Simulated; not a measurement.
# TaPd, r2SCAN: a self-consistent calculation at fixed positions

Program: an electronic-structure code (development build), plane waves with its own PAW datasets. The system is an isolated atom, molecule or cluster in a periodic box.

## Input

Lengths are in Å, energies in eV and positions fractional. Keys for the starting density, mixing and convergence are left out.

```yaml
crystal:
  lattice:
    - [10.723912, 0.0, 0.0]
    - [0.0, 13.434593, 0.0]
    - [0.0, 0.0, 11.640452]
  atoms:
    - { symbol: Ta, position: [0.462601, 0.370704, 0.537023] }
    - { symbol: Pd, position: [0.422786, 0.075202, 0.639692] }
kpoints:
  mp_grid: { grid: [1, 1, 1], shift: [0.0, 0.0, 0.0] }
magnetization:
  spin_polarized: false
scf:
  occupations: { method: cold, width: 0.0542 }
  lower_state_search: "off"
hamiltonian:
  pseudopotentials: { kind: paw }
  xc: r2scan
basis:
  ecutwfc: 500
```

## Result

- Free energy: -16916.4374 eV per cell, -8458.2187 eV per atom (its zero depends on the PAW datasets)
- Energy extrapolated to zero smearing: -16916.4311 eV per cell
- Valence electrons: 31
- k-points at the start of the run: 1
- Spin: not polarised

Electrons near each atom are the smooth valence density's integral over a sphere (radii in Å: Ta 1.40, Pd 1.40). The spheres may overlap, only waves up to 11 Å⁻¹ are summed, and the values aren't ionic charges.

| Atom | Electrons |
|---|---|
| Ta 1 | 10.67 |
| Pd 2 | 16.99 |

Long-wave Fourier components of the smooth valence density, as its integral over the cell times exp(-iG·r), in electrons:

| h k l | d, Å | Re | Im |
|---|---|---|---|
| 0 1 0 | 13.435 | 7.14 | -17.1 |
| 0 0 1 | 11.640 | -23.1 | 16.3 |
| 1 0 0 | 10.724 | -27.1 | -10.9 |
| 0 1 1 | 8.797 | 6.08 | 23.1 |
| 0 1 -1 | 8.797 | -9.85 | 3.48 |
| 1 1 0 | 8.381 | -11.2 | 9.89 |
| 1 -1 0 | 8.381 | -0.03 | -20.2 |
| 1 0 1 | 7.887 | 27.0 | -6.42 |
| 1 0 -1 | 7.887 | 13.7 | 21.6 |
| 1 1 1 | 6.802 | 3.14 | -20.6 |
| 1 1 -1 | 6.802 | 7.28 | 2.24 |
| 1 -1 1 | 6.802 | 8.86 | 9.33 |
| 1 -1 -1 | 6.802 | -14.6 | 19.6 |
| 0 2 0 | 6.717 | 8.93 | -2.41 |

This state isn't known to be the ground state.
